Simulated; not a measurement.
# SnSrLi2Se4, revPBE: a self-consistent calculation at fixed positions

Program: an electronic-structure code (development build), plane waves with its own PAW datasets. The cell is a known structure type with other elements put in, then strained and with its atoms displaced. It was generated, and needn't be a real material.

## Input

Lengths are in Å, energies in eV and positions fractional. Keys for the starting density, mixing and convergence are left out.

```yaml
crystal:
  lattice:
    - [-3.481346, 3.478976, 4.137056]
    - [3.478082, -3.479921, 4.135106]
    - [3.48103, 3.479605, -4.13785]
  atoms:
    - { symbol: Sn, position: [0.992381, 0.971276, 0.97689] }
    - { symbol: Sr, position: [0.480188, 0.477482, 0.987437] }
    - { symbol: Li, position: [0.232239, 0.731714, 0.485638] }
    - { symbol: Li, position: [0.726055, 0.251808, 0.491643] }
    - { symbol: Se, position: [0.0349, 0.008933, 0.413304] }
    - { symbol: Se, position: [0.966495, 0.367145, 0.990633] }
    - { symbol: Se, position: [0.625414, 0.637723, 0.582744] }
    - { symbol: Se, position: [0.39401, 0.989765, 0.022659] }
kpoints:
  mp_grid: { grid: [4, 4, 4], shift: [0.5, 0.5, 0.5] }
magnetization:
  spin_polarized: false
scf:
  occupations: { method: fermi_dirac, width: 0.0147 }
  lower_state_search: "off"
hamiltonian:
  pseudopotentials: { kind: paw }
  xc: revpbe
basis:
  ecutwfc: 420
```

## Result

- Free energy: -31891.9114 eV per cell, -3986.4889 eV per atom (its zero depends on the PAW datasets)
- Energy extrapolated to zero smearing: -31891.9114 eV per cell
- Valence electrons: 94
- k-points at the start of the run: 32
- Spin: not polarised

Electrons near each atom are the smooth valence density's integral over a sphere (radii in Å: Sn 1.40, Sr 1.40, Li 1.40, Se 1.40). The spheres may overlap, only waves up to 11 Å⁻¹ are summed, and the values aren't ionic charges.

| Atom | Electrons |
|---|---|
| Sn 1 | 12.46 |
| Sr 2 | 7.97 |
| Li 3 | 2.76 |
| Li 4 | 2.76 |
| Se 5 | 15.07 |
| Se 6 | 15.11 |
| Se 7 | 15.23 |
| Se 8 | 15.16 |

Long-wave Fourier components of the smooth valence density, as its integral over the cell times exp(-iG·r), in electrons:

| h k l | d, Å | Re | Im |
|---|---|---|---|
| 1 0 -1 | 5.327 | 11.7 | -3.45 |
| 0 1 -1 | 5.326 | 9.49 | -3.85 |
| 1 0 0 | 5.324 | 10.4 | 0.77 |
| 0 1 0 | 5.323 | 13.1 | 1.35 |
| 1 -1 0 | 4.921 | 18.0 | -2.86 |
| 0 0 1 | 4.920 | 16.8 | 0.33 |
| 1 1 -1 | 4.136 | -18.0 | 1.99 |
| 1 -1 -1 | 3.480 | -19.0 | -2.45 |
| 1 -1 1 | 3.479 | -24.4 | 2.84 |
| 1 1 -2 | 3.167 | 16.0 | -36.2 |
| 2 0 -1 | 3.167 | 16.9 | 35.8 |
| 0 2 -1 | 3.166 | 14.4 | 34.8 |
| 1 1 0 | 3.165 | 12.5 | -27.9 |
| 1 0 -2 | 2.913 | -0.19 | -22.6 |

This state isn't known to be the ground state.
